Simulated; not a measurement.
# GdMn11Ni, r2SCAN: a self-consistent calculation at fixed positions

Program: an electronic-structure code (development build), plane waves with its own PAW datasets. The cell is a crystal's, with a point defect. It was generated, and needn't be a real material.

## Input

Lengths are in Å, energies in eV and positions fractional. Keys for the starting density, mixing and convergence are left out.

```yaml
crystal:
  lattice:
    - [-0.005964, 0.012708, 4.64468]
    - [4.211897, -4.209121, 2.305503]
    - [4.241173, 4.232433, -2.316259]
  atoms:
    - { symbol: Gd, position: [0.994997, 0.996941, 0.003487] }
    - { symbol: Mn, position: [0.992635, 0.351933, 0.355907] }
    - { symbol: Ni, position: [0.373414, 0.640317, 0.357081] }
    - { symbol: Mn, position: [0.007332, 0.646999, 0.641785] }
    - { symbol: Mn, position: [0.631187, 0.380767, 0.637865] }
    - { symbol: Mn, position: [0.506332, 0.782125, 0.772503] }
    - { symbol: Mn, position: [0.280904, 0.216308, 0.780264] }
    - { symbol: Mn, position: [0.527585, 0.219536, 0.234252] }
    - { symbol: Mn, position: [0.711352, 0.785998, 0.218889] }
    - { symbol: Mn, position: [0.48409, 0.012264, 0.517394] }
    - { symbol: Mn, position: [0.524285, 0.485245, 0.009019] }
    - { symbol: Mn, position: [0.013364, 0.994172, 0.487305] }
    - { symbol: Mn, position: [0.977455, 0.496324, 0.015539] }
kpoints:
  mp_grid: { grid: [5, 3, 3], shift: [0.0, 0.5, 0.0] }
magnetization:
  spin_polarized: false
scf:
  occupations: { method: gaussian, width: 0.0589 }
  lower_state_search: standard
hamiltonian:
  pseudopotentials: { kind: paw }
  xc: r2scan
basis:
  ecutwfc: 500
```

## Result

- Free energy: -58119.6496 eV per cell, -4470.7423 eV per atom (its zero depends on the PAW datasets)
- Energy extrapolated to zero smearing: -58119.6317 eV per cell
- Valence electrons: 201
- k-points at the start of the run: 23
- Spin: not polarised

Electrons near each atom are the smooth valence density's integral over a sphere (radii in Å: Gd 1.40, Mn 1.40, Ni 1.38). The spheres may overlap, only waves up to 11 Å⁻¹ are summed, and the values aren't ionic charges.

| Atom | Electrons |
|---|---|
| Gd 1 | 15.99 |
| Mn 2 | 14.89 |
| Ni 3 | 17.90 |
| Mn 4 | 14.67 |
| Mn 5 | 14.74 |
| Mn 6 | 15.02 |
| Mn 7 | 14.93 |
| Mn 8 | 15.01 |
| Mn 9 | 14.90 |
| Mn 10 | 15.29 |
| Mn 11 | 15.28 |
| Mn 12 | 15.28 |
| Mn 13 | 15.21 |

Long-wave Fourier components of the smooth valence density, as its integral over the cell times exp(-iG·r), in electrons:

| h k l | d, Å | Re | Im |
|---|---|---|---|
| 0 0 1 | 5.994 | -12.2 | -4.91 |
| 0 1 0 | 5.961 | -10.2 | 1.68 |
| 0 1 -1 | 4.227 | -12.8 | -4.96 |
| 0 1 1 | 4.226 | -12.9 | 0.56 |
| 1 0 0 | 4.080 | -11.0 | 2.20 |
| 1 0 -1 | 4.075 | -4.76 | 8.20 |
| 1 1 0 | 4.066 | -0.51 | -5.27 |
| 1 1 -1 | 4.061 | -8.21 | 7.07 |
| 0 0 2 | 2.997 | 2.60 | -0.60 |
| 0 2 0 | 2.981 | 6.01 | -0.59 |
| 1 0 1 | 2.941 | 13.4 | 6.42 |
| 1 -1 0 | 2.937 | 8.91 | -2.39 |
| 1 1 1 | 2.936 | 4.64 | -7.09 |
| 1 0 -2 | 2.936 | 8.80 | 0.84 |

This state isn't known to be the ground state.
